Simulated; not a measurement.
# TlRh, a composed functional: a self-consistent calculation at fixed positions

Program: an electronic-structure code (development build), plane waves with its own PAW datasets. The cell is a known structure type with other elements put in, then strained and with its atoms displaced. It was generated, and needn't be a real material.

## Input

Lengths are in Å, energies in eV and positions fractional. Keys for the starting density, mixing and convergence are left out.

```yaml
crystal:
  lattice:
    - [3.399304, -9.1e-05, 0.006887]
    - [-9.1e-05, 3.374009, 0.017096]
    - [0.006887, 0.017096, 3.399894]
  atoms:
    - { symbol: Tl, position: [0.016537, 0.006073, 0.007591] }
    - { symbol: Rh, position: [0.502789, 0.480769, 0.523891] }
kpoints:
  mp_grid: { grid: [5, 5, 5], shift: [0.5, 0.0, 0.5] }
magnetization:
  spin_polarized: false
scf:
  occupations: { method: fermi_dirac }
  lower_state_search: "off"
hamiltonian:
  pseudopotentials: { kind: paw }
  xc: { exchange: { slater: 0.84, pbe: 0.16 }, correlation: pbesol }
basis:
  ecutwfc: 420
```

## Result

- Free energy: -17394.3811 eV per cell, -8697.1905 eV per atom (its zero depends on the PAW datasets)
- Energy extrapolated to zero smearing: -17394.3573 eV per cell
- Valence electrons: 30
- k-points at the start of the run: 63
- Spin: not polarised

Electrons near each atom are the smooth valence density's integral over a sphere (radii in Å: Tl 1.40, Rh 1.40). The spheres may overlap, only waves up to 11 Å⁻¹ are summed, and the values aren't ionic charges.

| Atom | Electrons |
|---|---|
| Tl 1 | 11.33 |
| Rh 2 | 16.00 |

Long-wave Fourier components of the smooth valence density, as its integral over the cell times exp(-iG·r), in electrons:

| h k l | d, Å | Re | Im |
|---|---|---|---|
| 0 0 1 | 3.400 | -3.85 | 1.39 |
| 1 0 0 | 3.399 | -4.02 | -0.61 |
| 0 1 0 | 3.374 | -3.89 | -1.72 |
| 1 0 1 | 2.409 | 13.6 | -2.21 |
| 0 1 1 | 2.407 | 13.7 | -0.69 |
| 1 0 -1 | 2.399 | 13.6 | 0.84 |
| 1 -1 0 | 2.395 | 13.5 | -1.51 |
| 1 1 0 | 2.394 | 13.5 | 0.16 |
| 0 1 -1 | 2.383 | 13.2 | 2.32 |
| 1 1 1 | 1.967 | -2.89 | -0.39 |
| 1 -1 -1 | 1.962 | -2.82 | -0.14 |
| 1 -1 1 | 1.954 | -2.57 | 1.42 |
| 1 1 -1 | 1.948 | -2.61 | -1.95 |
| 0 0 2 | 1.700 | 7.46 | -1.74 |

This state isn't known to be the ground state.
